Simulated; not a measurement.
# O4Bi2IEr, PBE: a self-consistent calculation at fixed positions

Program: an electronic-structure code (development build), plane waves with its own PAW datasets. The cell is strained, with displaced atoms. It was generated, and needn't be a real material.

## Input

Lengths are in Å, energies in eV and positions fractional. Keys for the starting density, mixing and convergence are left out.

```yaml
crystal:
  lattice:
    - [3.823875, -0.034101, 0.012709]
    - [-0.034101, 3.772235, -0.009478]
    - [0.031218, -0.02328, 9.407047]
  atoms:
    - { symbol: O, position: [0.029035, 0.499996, 0.134818] }
    - { symbol: O, position: [0.507814, 0.018281, 0.134658] }
    - { symbol: O, position: [0.982208, 0.52924, 0.857676] }
    - { symbol: O, position: [0.500692, 0.982466, 0.866507] }
    - { symbol: Bi, position: [0.512076, 0.482482, 0.252918] }
    - { symbol: Bi, position: [0.528838, 0.4982, 0.736995] }
    - { symbol: I, position: [0.989938, 0.008245, 0.496851] }
    - { symbol: Er, position: [0.015864, 0.002675, 0.999217] }
kpoints:
  mp_grid: { grid: [5, 5, 2], shift: [0.0, 0.0, 0.0] }
magnetization:
  spin_polarized: false
scf:
  occupations: { method: fermi_dirac }
  lower_state_search: "off"
hamiltonian:
  pseudopotentials: { kind: paw }
  xc: pbe
basis:
  ecutwfc: 420
```

## Result

- Free energy: -46664.8357 eV per cell, -5833.1045 eV per atom (its zero depends on the PAW datasets)
- Energy extrapolated to zero smearing: -46664.5526 eV per cell
- Valence electrons: 93
- k-points at the start of the run: 26
- Spin: not polarised

Electrons near each atom are the smooth valence density's integral over a sphere (radii in Å: O 0.95, Bi 1.40, I 1.40, Er 1.40). The spheres may overlap, only waves up to 11 Å⁻¹ are summed, and the values aren't ionic charges.

| Atom | Electrons |
|---|---|
| O 1 | 5.74 |
| O 2 | 5.76 |
| O 3 | 5.73 |
| O 4 | 5.71 |
| Bi 5 | 12.87 |
| Bi 6 | 12.82 |
| I 7 | 15.16 |
| Er 8 | 20.22 |

Long-wave Fourier components of the smooth valence density, as its integral over the cell times exp(-iG·r), in electrons:

| h k l | d, Å | Re | Im |
|---|---|---|---|
| 0 0 1 | 9.407 | 18.8 | -0.10 |
| 0 0 2 | 4.703 | 6.53 | -0.74 |
| 1 0 0 | 3.823 | 9.35 | 1.50 |
| 0 1 0 | 3.772 | 9.42 | -1.15 |
| 1 0 1 | 3.550 | 3.33 | -2.33 |
| 1 0 -1 | 3.534 | 6.98 | -2.75 |
| 0 1 -1 | 3.507 | 8.13 | 1.18 |
| 0 1 1 | 3.495 | 3.34 | 0.62 |
| 0 0 3 | 3.136 | -8.66 | -0.64 |
| 1 0 2 | 2.976 | 38.3 | -1.33 |
| 1 0 -2 | 2.957 | 40.0 | -4.21 |
| 0 1 -2 | 2.950 | 41.9 | -1.67 |
| 0 1 2 | 2.936 | 38.1 | 1.62 |
| 1 -1 0 | 2.709 | 19.8 | -2.95 |

This state isn't known to be the ground state.
